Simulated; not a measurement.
# Yb4Ge8Au8, PBE: a self-consistent calculation at fixed positions

Program: an electronic-structure code (development build), plane waves with its own PAW datasets. The cell is a slab in vacuum. It was generated, and needn't be a real material.

## Input

Lengths are in Å, energies in eV and positions fractional. Keys for the starting density, mixing and convergence are left out.

```yaml
crystal:
  lattice:
    - [4.472016, 0.0, 0.0]
    - [-0.119111, 4.468223, 0.0]
    - [0.0, 0.0, 33.215781]
  atoms:
    - { symbol: Yb, position: [0.33075, 0.264933, 0.094405] }
    - { symbol: Yb, position: [0.811489, 0.761873, 0.253861] }
    - { symbol: Yb, position: [0.35643, 0.242594, 0.407376] }
    - { symbol: Yb, position: [0.814922, 0.714395, 0.56703] }
    - { symbol: Ge, position: [0.828512, 0.805138, 0.139741] }
    - { symbol: Ge, position: [0.379201, 0.27122, 0.291369] }
    - { symbol: Ge, position: [0.845593, 0.736521, 0.44398] }
    - { symbol: Ge, position: [0.27958, 0.227091, 0.608918] }
    - { symbol: Ge, position: [0.822899, 0.771033, 0.065516] }
    - { symbol: Ge, position: [0.338023, 0.246176, 0.214599] }
    - { symbol: Ge, position: [0.801675, 0.731665, 0.372111] }
    - { symbol: Ge, position: [0.305575, 0.258904, 0.532111] }
    - { symbol: Au, position: [0.85736, 0.338984, 0.018546] }
    - { symbol: Au, position: [0.279899, 0.80312, 0.173304] }
    - { symbol: Au, position: [0.789802, 0.276219, 0.33251] }
    - { symbol: Au, position: [0.336784, 0.746151, 0.479959] }
    - { symbol: Au, position: [0.282529, 0.802943, 0.020453] }
    - { symbol: Au, position: [0.851687, 0.316505, 0.181706] }
    - { symbol: Au, position: [0.295341, 0.772437, 0.331972] }
    - { symbol: Au, position: [0.843224, 0.230512, 0.48706] }
kpoints:
  mp_grid: { grid: [4, 4, 1], shift: [0.5, 0.5, 0.0] }
magnetization:
  spin_polarized: false
scf:
  occupations: { method: fermi_dirac }
  lower_state_search: "off"
hamiltonian:
  pseudopotentials: { kind: paw }
  xc: pbe
basis:
  ecutwfc: 420
```

## Result

- Free energy: -194738.9645 eV per cell, -9736.9482 eV per atom (its zero depends on the PAW datasets)
- Energy extrapolated to zero smearing: -194738.6878 eV per cell
- Valence electrons: 360
- k-points at the start of the run: 8
- Spin: not polarised

Electrons near each atom are the smooth valence density's integral over a sphere (radii in Å: Yb 1.40, Ge 1.40, Au 1.40). The spheres may overlap, only waves up to 11 Å⁻¹ are summed, and the values aren't ionic charges.

| Atom | Electrons |
|---|---|
| Yb 1 | 21.92 |
| Yb 2 | 21.95 |
| Yb 3 | 21.94 |
| Yb 4 | 21.87 |
| Ge 5 | 13.23 |
| Ge 6 | 13.22 |
| Ge 7 | 13.15 |
| Ge 8 | 12.60 |
| Ge 9 | 13.02 |
| Ge 10 | 13.20 |
| Ge 11 | 13.20 |
| Ge 12 | 12.92 |
| Au 13 | 17.76 |
| Au 14 | 18.07 |
| Au 15 | 18.05 |
| Au 16 | 17.90 |
| Au 17 | 17.75 |
| Au 18 | 18.05 |
| Au 19 | 17.97 |
| Au 20 | 17.89 |

Long-wave Fourier components of the smooth valence density, as its integral over the cell times exp(-iG·r), in electrons:

| h k l | d, Å | Re | Im |
|---|---|---|---|
| 0 0 1 | 33.216 | -50.7 | -163 |
| 0 0 2 | 16.608 | 49.0 | -34.4 |
| 0 0 3 | 11.072 | -13.5 | -16.6 |
| 0 0 4 | 8.304 | 13.9 | -35.4 |
| 0 0 5 | 6.643 | 19.4 | -0.92 |
| 0 0 6 | 5.536 | 22.1 | -22.2 |
| 0 0 7 | 4.745 | 6.00 | -49.2 |
| 1 0 0 | 4.470 | 6.19 | -1.31 |
| 0 1 0 | 4.468 | -4.06 | 0.88 |
| 1 0 1 | 4.431 | 14.1 | -1.11 |
| 1 0 -1 | 4.431 | 4.41 | -6.95 |
| 0 1 1 | 4.428 | 6.21 | 2.56 |
| 0 1 -1 | 4.428 | -1.03 | 5.01 |
| 1 0 2 | 4.317 | 0.79 | -19.1 |

This state isn't known to be the ground state.
